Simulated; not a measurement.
# Os4Lu2, a composed functional: a self-consistent calculation at fixed positions

Program: an electronic-structure code (development build), plane waves with its own PAW datasets. The cell is a known structure type with other elements put in, at an estimated volume. It was generated, and needn't be a real material.

## Input

Lengths are in Å, energies in eV and positions fractional. Keys for the starting density, mixing and convergence are left out.

```yaml
crystal:
  lattice:
    - [0.0, 3.73334928, 3.73334928]
    - [3.73334928, 0.0, 3.73334928]
    - [3.73334928, 3.73334928, 0.0]
  atoms:
    - { symbol: Os, position: [0.625, 0.625, 0.625] }
    - { symbol: Os, position: [0.125, 0.625, 0.625] }
    - { symbol: Os, position: [0.625, 0.625, 0.125] }
    - { symbol: Os, position: [0.625, 0.125, 0.625] }
    - { symbol: Lu, position: [0.0, 0.0, 0.0] }
    - { symbol: Lu, position: [0.25, 0.25, 0.25] }
kpoints:
  mp_grid: { grid: [4, 4, 4], shift: [0.0, 0.0, 0.0] }
magnetization:
  spin_polarized: false
scf:
  occupations: { method: fermi_dirac }
  lower_state_search: "off"
hamiltonian:
  pseudopotentials: { kind: paw }
  xc: { exchange: pbe, correlation: pbe }
basis:
  ecutwfc: 420
```

## Result

- Free energy: -75004.8062 eV per cell, -12500.8010 eV per atom (its zero depends on the PAW datasets)
- Energy extrapolated to zero smearing: -75004.6937 eV per cell
- Valence electrons: 114
- k-points at the start of the run: 8
- Spin: not polarised

Electrons near each atom are the smooth valence density's integral over a sphere (radii in Å: Os 1.40, Lu 1.40). The spheres may overlap, only waves up to 11 Å⁻¹ are summed, and the values aren't ionic charges.

| Atom | Electrons |
|---|---|
| Os 1 | 15.08 |
| Os 2 | 15.08 |
| Os 3 | 15.08 |
| Os 4 | 15.08 |
| Lu 5 | 23.03 |
| Lu 6 | 23.03 |

Long-wave Fourier components of the smooth valence density, as the integral over the cell of the density times exp(-iG·r), in electrons:

| h k l | d, Å | Re | Im |
|---|---|---|---|
| 0 0 1 | 4.311 | 3.43 | -3.43 |
| 0 1 0 | 4.311 | 3.43 | -3.43 |
| 1 0 0 | 4.311 | 3.43 | -3.43 |
| 1 1 1 | 4.311 | 3.43 | 3.43 |
| 0 1 -1 | 2.640 | 31.6 | 0.00 |
| 1 0 -1 | 2.640 | 31.6 | 0.00 |
| 1 1 2 | 2.640 | 31.6 | 0.00 |
| 1 2 1 | 2.640 | 31.6 | 0.00 |
| 1 -1 0 | 2.640 | 31.6 | 0.00 |
| 2 1 1 | 2.640 | 31.6 | 0.00 |
| 0 1 2 | 2.251 | 22.8 | 22.8 |
| 0 2 1 | 2.251 | 22.8 | 22.8 |
| 1 0 2 | 2.251 | 22.8 | 22.8 |
| 1 1 -1 | 2.251 | 22.8 | -22.8 |

This state isn't known to be the ground state.
